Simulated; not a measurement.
# BeSi2Cd2, r2SCAN: a self-consistent calculation at fixed positions

Program: an electronic-structure code (development build), plane waves with its own PAW datasets. The cell is a known structure type with other elements put in, at an estimated volume. It was generated, and needn't be a real material.

## Input

Lengths are in Å, energies in eV and positions fractional. Keys for the starting density, mixing and convergence are left out.

```yaml
crystal:
  lattice:
    - [0.0, 4.070234, 0.0]
    - [4.070234, 0.0, 0.0]
    - [2.035117, 2.035117, -5.310739]
  atoms:
    - { symbol: Be, position: [0.0, 0.0, 0.0] }
    - { symbol: Si, position: [0.386, 0.386, 0.228] }
    - { symbol: Si, position: [0.614, 0.614, 0.772] }
    - { symbol: Cd, position: [0.75, 0.25, 0.5] }
    - { symbol: Cd, position: [0.25, 0.75, 0.5] }
kpoints:
  mp_grid: { grid: [5, 5, 4], shift: [0.5, 0.5, 0.0] }
magnetization:
  spin_polarized: false
scf:
  occupations: { method: fermi_dirac }
  lower_state_search: "off"
hamiltonian:
  pseudopotentials: { kind: paw }
  xc: r2scan
basis:
  ecutwfc: 500
```

## Result

- Free energy: -17902.9946 eV per cell, -3580.5989 eV per atom (its zero depends on the PAW datasets)
- Energy extrapolated to zero smearing: -17902.9756 eV per cell
- Valence electrons: 50
- k-points at the start of the run: 33
- Spin: not polarised

Electrons near each atom are the smooth valence density's integral over a sphere (radii in Å: Be 1.31, Si 1.40, Cd 1.40). The spheres may overlap, only waves up to 11 Å⁻¹ are summed, and the values aren't ionic charges.

| Atom | Electrons |
|---|---|
| Be 1 | 1.13 |
| Si 2 | 3.53 |
| Si 3 | 3.53 |
| Cd 4 | 19.17 |
| Cd 5 | 19.17 |

Long-wave Fourier components of the smooth valence density, as its integral over the cell times exp(-iG·r), in electrons:

| h k l | d, Å | Re | Im |
|---|---|---|---|
| 0 0 1 | 5.311 | -32.6 | 0.00 |
| 0 1 0 | 3.801 | -1.96 | 0.00 |
| 0 1 1 | 3.801 | -1.96 | 0.00 |
| 1 0 0 | 3.801 | -1.96 | 0.00 |
| 1 0 1 | 3.801 | -1.96 | 0.00 |
| 1 1 1 | 2.878 | -24.0 | 0.00 |
| 1 -1 0 | 2.878 | -24.0 | 0.00 |
| 0 1 2 | 2.671 | 1.06 | 0.00 |
| 0 1 -1 | 2.671 | 1.06 | 0.00 |
| 1 0 2 | 2.671 | 1.06 | 0.00 |
| 1 0 -1 | 2.671 | 1.06 | 0.00 |
| 0 0 2 | 2.655 | 23.4 | 0.00 |
| 1 1 0 | 2.530 | 23.9 | 0.00 |
| 1 1 2 | 2.530 | 23.9 | 0.00 |

This state isn't known to be the ground state.
